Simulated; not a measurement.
# NbO3K, r2SCAN with spin-orbit coupling: a self-consistent calculation at fixed positions

Program: an electronic-structure code (development build), plane waves with its own PAW datasets. The cell is strained, with displaced atoms. It was generated, and needn't be a real material.

## Input

Lengths are in Å, energies in eV and positions fractional. Keys for the starting density, mixing and convergence are left out.

```yaml
crystal:
  lattice:
    - [4.017565, 0.006111, 0.00233]
    - [0.006111, 3.987749, 0.013918]
    - [0.002369, 0.014152, 4.0827]
  atoms:
    - { symbol: Nb, position: [0.4971, 0.495879, 0.490846], spin: 1, spin_axis: [0.00058, 0.00347, 0.99999] }
    - { symbol: O, position: [0.491043, 0.508916, 0.035419] }
    - { symbol: K, position: [0.000495, 0.015744, 0.027775] }
    - { symbol: O, position: [0.490639, 0.984867, 0.533993] }
    - { symbol: O, position: [0.992076, 0.495409, 0.543341] }
kpoints:
  mp_grid: { grid: [5, 5, 5], shift: [0.0, 0.0, 0.5] }
magnetization:
  noncollinear: true
  spin_orbit: true
scf:
  occupations: { method: fermi_dirac, width: 0.0892 }
hamiltonian:
  pseudopotentials: { kind: paw_fr }
  xc: r2scan
basis:
  ecutwfc: 500
```

## Result

- Free energy: -7811.9064 eV per cell, -1562.3813 eV per atom (its zero depends on the PAW datasets)
- Energy extrapolated to zero smearing: -7811.9064 eV per cell
- Valence electrons: 40
- k-points at the start of the run: 125
- Spin: spinor wavefunctions, with every site's spin moment under 0.01 μB

Electrons near each atom are the smooth valence density's integral over a sphere (radii in Å: Nb 1.40, O 0.95, K 1.40). The spheres may overlap, only waves up to 11 Å⁻¹ are summed, and the values aren't ionic charges.

| Atom | Electrons |
|---|---|
| Nb 1 | 11.89 |
| O 2 | 5.78 |
| K 3 | 7.92 |
| O 4 | 5.78 |
| O 5 | 5.76 |

Long-wave Fourier components of the smooth valence density, as the integral over the cell of the density times exp(-iG·r), in electrons:

| h k l | d, Å | Re | Im |
|---|---|---|---|
| 0 0 1 | 4.083 | -7.36 | -0.26 |
| 1 0 0 | 4.018 | -7.34 | -0.51 |
| 0 1 0 | 3.988 | -7.37 | -0.19 |
| 1 0 1 | 2.865 | 6.70 | 0.69 |
| 0 1 1 | 2.863 | 6.54 | -0.08 |
| 1 0 -1 | 2.862 | 6.83 | -0.90 |
| 0 1 -1 | 2.843 | 6.67 | -0.65 |
| 1 1 0 | 2.834 | 6.60 | -1.25 |
| 1 -1 0 | 2.826 | 6.49 | 0.97 |
| 1 1 1 | 2.335 | 9.73 | -3.29 |
| 1 -1 -1 | 2.328 | 9.44 | 4.27 |
| 1 1 -1 | 2.322 | 9.38 | 3.77 |
| 1 -1 1 | 2.319 | 9.69 | -2.79 |
| 0 0 2 | 2.041 | 15.1 | -4.93 |

This state isn't known to be the ground state.
